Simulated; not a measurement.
# Ag2Re4Br8, r2SCAN: a self-consistent calculation at fixed positions

Program: an electronic-structure code (development build), plane waves with its own PAW datasets. The cell is a known structure type with other elements put in, at an estimated volume. It was generated, and needn't be a real material.

## Input

Lengths are in Å, energies in eV and positions fractional. Keys for the starting density, mixing and convergence are left out.

```yaml
crystal:
  lattice:
    - [0.0, 5.60615589, 5.60615589]
    - [5.60615589, 0.0, 5.60615589]
    - [5.60615589, 5.60615589, 0.0]
  atoms:
    - { symbol: Ag, position: [0.125, 0.125, 0.125] }
    - { symbol: Ag, position: [0.875, 0.875, 0.875] }
    - { symbol: Re, position: [0.5, 0.5, 0.5] }
    - { symbol: Re, position: [0.0, 0.5, 0.5] }
    - { symbol: Re, position: [0.5, 0.5, 0.0] }
    - { symbol: Re, position: [0.5, 0.0, 0.5] }
    - { symbol: Br, position: [0.262, 0.262, 0.262] }
    - { symbol: Br, position: [0.286, 0.738, 0.738] }
    - { symbol: Br, position: [0.262, 0.262, 0.714] }
    - { symbol: Br, position: [0.738, 0.286, 0.738] }
    - { symbol: Br, position: [0.714, 0.262, 0.262] }
    - { symbol: Br, position: [0.738, 0.738, 0.738] }
    - { symbol: Br, position: [0.262, 0.714, 0.262] }
    - { symbol: Br, position: [0.738, 0.738, 0.286] }
kpoints:
  mp_grid: { grid: [3, 3, 3], shift: [0.0, 0.0, 0.0] }
magnetization:
  spin_polarized: false
scf:
  occupations: { method: cold, width: 0.1479 }
  lower_state_search: "off"
hamiltonian:
  pseudopotentials: { kind: paw }
  xc: r2scan
basis:
  ecutwfc: 500
```

## Result

- Free energy: -81063.9736 eV per cell, -5790.2838 eV per atom (its zero depends on the PAW datasets)
- Energy extrapolated to zero smearing: -81063.9707 eV per cell
- Valence electrons: 154
- k-points at the start of the run: 4
- Spin: not polarised

Electrons near each atom are the smooth valence density's integral over a sphere (radii in Å: Ag 1.40, Re 1.40, Br 1.40). The spheres may overlap, only waves up to 11 Å⁻¹ are summed, and the values aren't ionic charges.

| Atom | Electrons |
|---|---|
| Ag 1 | 18.00 |
| Ag 2 | 18.00 |
| Re 3 | 13.44 |
| Re 4 | 13.44 |
| Re 5 | 13.44 |
| Re 6 | 13.44 |
| Br 7 | 6.19 |
| Br 8 | 6.19 |
| Br 9 | 6.19 |
| Br 10 | 6.19 |
| Br 11 | 6.19 |
| Br 12 | 6.19 |
| Br 13 | 6.19 |
| Br 14 | 6.19 |

Long-wave Fourier components of the smooth valence density, as its integral over the cell times exp(-iG·r), in electrons:

| h k l | d, Å | Re | Im |
|---|---|---|---|
| 0 0 1 | 6.473 | -6.95 | 0.00 |
| 0 1 0 | 6.473 | -6.95 | 0.00 |
| 1 0 0 | 6.473 | -6.95 | 0.00 |
| 1 1 1 | 6.473 | 6.95 | 0.00 |
| 1 2 1 | 3.964 | -30.4 | 0.00 |
| 2 1 1 | 3.964 | -30.4 | 0.00 |
| 0 1 -1 | 3.964 | 30.4 | 0.00 |
| 1 0 -1 | 3.964 | 30.4 | 0.00 |
| 1 1 2 | 3.964 | -30.4 | 0.00 |
| 1 -1 0 | 3.964 | 30.4 | 0.00 |
| 1 1 -1 | 3.381 | 36.9 | 0.00 |
| 1 2 0 | 3.381 | -36.9 | 0.00 |
| 1 2 2 | 3.381 | -36.9 | 0.00 |
| 2 1 0 | 3.381 | -36.9 | 0.00 |

This state isn't known to be the ground state.
